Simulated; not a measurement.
# Cs4SiAs4, r2SCAN: a self-consistent calculation at fixed positions

Program: an electronic-structure code (development build), plane waves with its own PAW datasets. The cell is a crystal's, with a point defect. It was generated, and needn't be a real material.

## Input

Lengths are in Å, energies in eV and positions fractional. Keys for the starting density, mixing and convergence are left out.

```yaml
crystal:
  lattice:
    - [0.064412, -0.081146, 6.488441]
    - [7.1849, -3.892276, 3.364431]
    - [7.072412, 3.800676, -3.219705]
  atoms:
    - { symbol: Cs, position: [0.326278, 0.016652, 0.693369] }
    - { symbol: Cs, position: [0.654418, 0.98821, 0.300596] }
    - { symbol: Cs, position: [0.167875, 0.68446, 0.01769] }
    - { symbol: Cs, position: [0.83032, 0.314721, 0.978346] }
    - { symbol: Si, position: [0.253555, 0.499507, 0.506994] }
    - { symbol: As, position: [0.342533, 0.750967, 0.448848] }
    - { symbol: As, position: [0.651054, 0.263963, 0.556858] }
    - { symbol: As, position: [0.171511, 0.428199, 0.752328] }
    - { symbol: As, position: [0.843861, 0.57299, 0.251117] }
kpoints:
  mp_grid: { grid: [4, 3, 3], shift: [0.5, 0.0, 0.5] }
magnetization:
  spin_polarized: false
scf:
  occupations: { method: fermi_dirac }
  lower_state_search: "off"
hamiltonian:
  pseudopotentials: { kind: paw }
  xc: r2scan
basis:
  ecutwfc: 500
```

## Result

- Free energy: -42843.2488 eV per cell, -4760.3610 eV per atom (its zero depends on the PAW datasets)
- Energy extrapolated to zero smearing: -42843.0893 eV per cell
- Valence electrons: 100
- k-points at the start of the run: 18
- Spin: not polarised

Electrons near each atom are the smooth valence density's integral over a sphere (radii in Å: Cs 1.40, Si 1.40, As 1.40). The spheres may overlap, only waves up to 11 Å⁻¹ are summed, and the values aren't ionic charges.

| Atom | Electrons |
|---|---|
| Cs 1 | 6.69 |
| Cs 2 | 6.69 |
| Cs 3 | 6.69 |
| Cs 4 | 6.70 |
| Si 5 | 3.50 |
| As 6 | 13.89 |
| As 7 | 13.95 |
| As 8 | 13.97 |
| As 9 | 13.92 |

Long-wave Fourier components of the smooth valence density, as its integral over the cell times exp(-iG·r), in electrons:

| h k l | d, Å | Re | Im |
|---|---|---|---|
| 0 1 1 | 7.127 | 18.2 | -1.06 |
| 0 1 0 | 6.748 | -20.8 | -0.09 |
| 0 0 1 | 6.679 | -19.9 | 0.68 |
| 1 1 0 | 5.948 | 0.52 | 3.10 |
| 1 0 -1 | 5.860 | -1.92 | 4.09 |
| 1 1 -1 | 4.998 | -2.80 | -3.06 |
| 1 0 0 | 4.877 | -1.63 | -3.63 |
| 1 2 0 | 4.138 | 20.0 | -4.46 |
| 0 2 1 | 4.053 | -7.50 | -2.13 |
| 1 0 -2 | 4.048 | -19.8 | -2.74 |
| 1 1 1 | 4.038 | -20.7 | 0.68 |
| 1 -1 -1 | 4.012 | 21.1 | -1.82 |
| 0 1 2 | 4.008 | -5.10 | 0.67 |
| 1 2 1 | 3.870 | -1.25 | 2.19 |

This state isn't known to be the ground state.
